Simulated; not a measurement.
# AsPb, revPBE: a self-consistent calculation at fixed positions

Program: an electronic-structure code (development build), plane waves with its own PAW datasets. The cell is a known structure type with other elements put in, at an estimated volume. It was generated, and needn't be a real material.

## Input

Lengths are in Å, energies in eV and positions fractional. Keys for the starting density, mixing and convergence are left out.

```yaml
crystal:
  lattice:
    - [0.0, 4.089502, 0.0]
    - [4.089502, 0.0, 0.0]
    - [2.044751, 2.044751, -3.209956]
  atoms:
    - { symbol: As, position: [0.414, 0.414, 0.172] }
    - { symbol: Pb, position: [0.0, 0.0, 0.0] }
kpoints:
  mp_grid: { grid: [5, 5, 6], shift: [0.5, 0.5, 0.5] }
magnetization:
  spin_polarized: false
scf:
  occupations: { method: fermi_dirac }
  lower_state_search: "off"
hamiltonian:
  pseudopotentials: { kind: paw }
  xc: revpbe
basis:
  ecutwfc: 420
```

## Result

- Free energy: -16777.3638 eV per cell, -8388.6819 eV per atom (its zero depends on the PAW datasets)
- Energy extrapolated to zero smearing: -16777.3521 eV per cell
- Valence electrons: 29
- k-points at the start of the run: 45
- Spin: not polarised

Electrons near each atom are the smooth valence density's integral over a sphere (radii in Å: As 1.40, Pb 1.40). The spheres may overlap, only waves up to 11 Å⁻¹ are summed, and the values aren't ionic charges.

| Atom | Electrons |
|---|---|
| As 1 | 13.99 |
| Pb 2 | 12.02 |

Long-wave Fourier components of the smooth valence density, as its integral over the cell times exp(-iG·r), in electrons:

| h k l | d, Å | Re | Im |
|---|---|---|---|
| 0 1 0 | 3.449 | -0.88 | -5.62 |
| 0 1 1 | 3.449 | -0.88 | 5.62 |
| 1 0 0 | 3.449 | -0.88 | -5.62 |
| 1 0 1 | 3.449 | -0.88 | 5.62 |
| 0 0 1 | 3.210 | 12.9 | -9.29 |
| 1 1 1 | 2.892 | 17.0 | 0.00 |
| 1 -1 0 | 2.892 | 17.0 | 0.00 |
| 1 1 0 | 2.148 | 8.41 | 6.73 |
| 1 1 2 | 2.148 | 8.41 | -6.73 |
| 1 -1 1 | 2.148 | 8.41 | -6.73 |
| 1 -1 -1 | 2.148 | 8.41 | 6.73 |
| 0 2 1 | 2.045 | 11.7 | 0.00 |
| 2 0 1 | 2.045 | 11.7 | 0.00 |
| 0 1 2 | 1.896 | 4.17 | 6.67 |

This state isn't known to be the ground state.
